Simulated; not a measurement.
# Zr2N4, r2SCAN: a self-consistent calculation at fixed positions

Program: an electronic-structure code (development build), plane waves with its own PAW datasets. The cell is a known structure type with other elements put in, then strained and with its atoms displaced. It was generated, and needn't be a real material.

## Input

Lengths are in Å, energies in eV and positions fractional. Keys for the starting density, mixing and convergence are left out.

```yaml
crystal:
  lattice:
    - [0.06364, 3.320682, 3.410323]
    - [3.377249, 0.042003, 3.431961]
    - [3.350354, 3.315425, 0.068898]
  atoms:
    - { symbol: Zr, position: [0.998189, 0.978719, 0.958387] }
    - { symbol: Zr, position: [0.207108, 0.279825, 0.222668] }
    - { symbol: "N", position: [0.569498, 0.691068, 0.626867] }
    - { symbol: "N", position: [0.141267, 0.637386, 0.583079] }
    - { symbol: "N", position: [0.648066, 0.614459, 0.115458] }
    - { symbol: "N", position: [0.598848, 0.146453, 0.627359] }
kpoints:
  mp_grid: { grid: [5, 5, 5], shift: [0.0, 0.0, 0.0] }
magnetization:
  spin_polarized: false
scf:
  occupations: { method: fermi_dirac }
  lower_state_search: "off"
hamiltonian:
  pseudopotentials: { kind: paw }
  xc: r2scan
basis:
  ecutwfc: 500
```

## Result

- Free energy: -9919.7762 eV per cell, -1653.2960 eV per atom (its zero depends on the PAW datasets)
- Energy extrapolated to zero smearing: -9919.7051 eV per cell
- Valence electrons: 44
- k-points at the start of the run: 63
- Spin: not polarised

Electrons near each atom are the smooth valence density's integral over a sphere (radii in Å: Zr 1.40, N 1.02). The spheres may overlap, only waves up to 11 Å⁻¹ are summed, and the values aren't ionic charges.

| Atom | Electrons |
|---|---|
| Zr 1 | 10.01 |
| Zr 2 | 9.98 |
| N 3 | 4.43 |
| N 4 | 4.40 |
| N 5 | 4.42 |
| N 6 | 4.41 |

Long-wave Fourier components of the smooth valence density, as its integral over the cell times exp(-iG·r), in electrons:

| h k l | d, Å | Re | Im |
|---|---|---|---|
| 1 1 1 | 3.921 | -0.09 | 4.41 |
| 0 1 0 | 3.856 | 1.45 | -0.18 |
| 1 0 0 | 3.823 | 2.91 | -3.07 |
| 0 0 1 | 3.816 | 2.55 | -0.41 |
| 1 1 0 | 3.385 | -0.05 | 0.35 |
| 0 1 1 | 3.331 | -1.26 | 3.04 |
| 1 0 1 | 3.297 | 1.82 | -0.90 |
| 1 2 1 | 2.407 | 8.27 | 4.35 |
| 2 1 1 | 2.378 | 7.66 | 3.31 |
| 1 1 2 | 2.356 | 6.85 | 5.44 |
| 0 1 -1 | 2.346 | 7.47 | -3.54 |
| 1 0 -1 | 2.343 | 8.15 | 2.14 |
| 1 -1 0 | 2.331 | 7.01 | 1.78 |
| 2 2 1 | 2.059 | 6.82 | -4.56 |

This state isn't known to be the ground state.
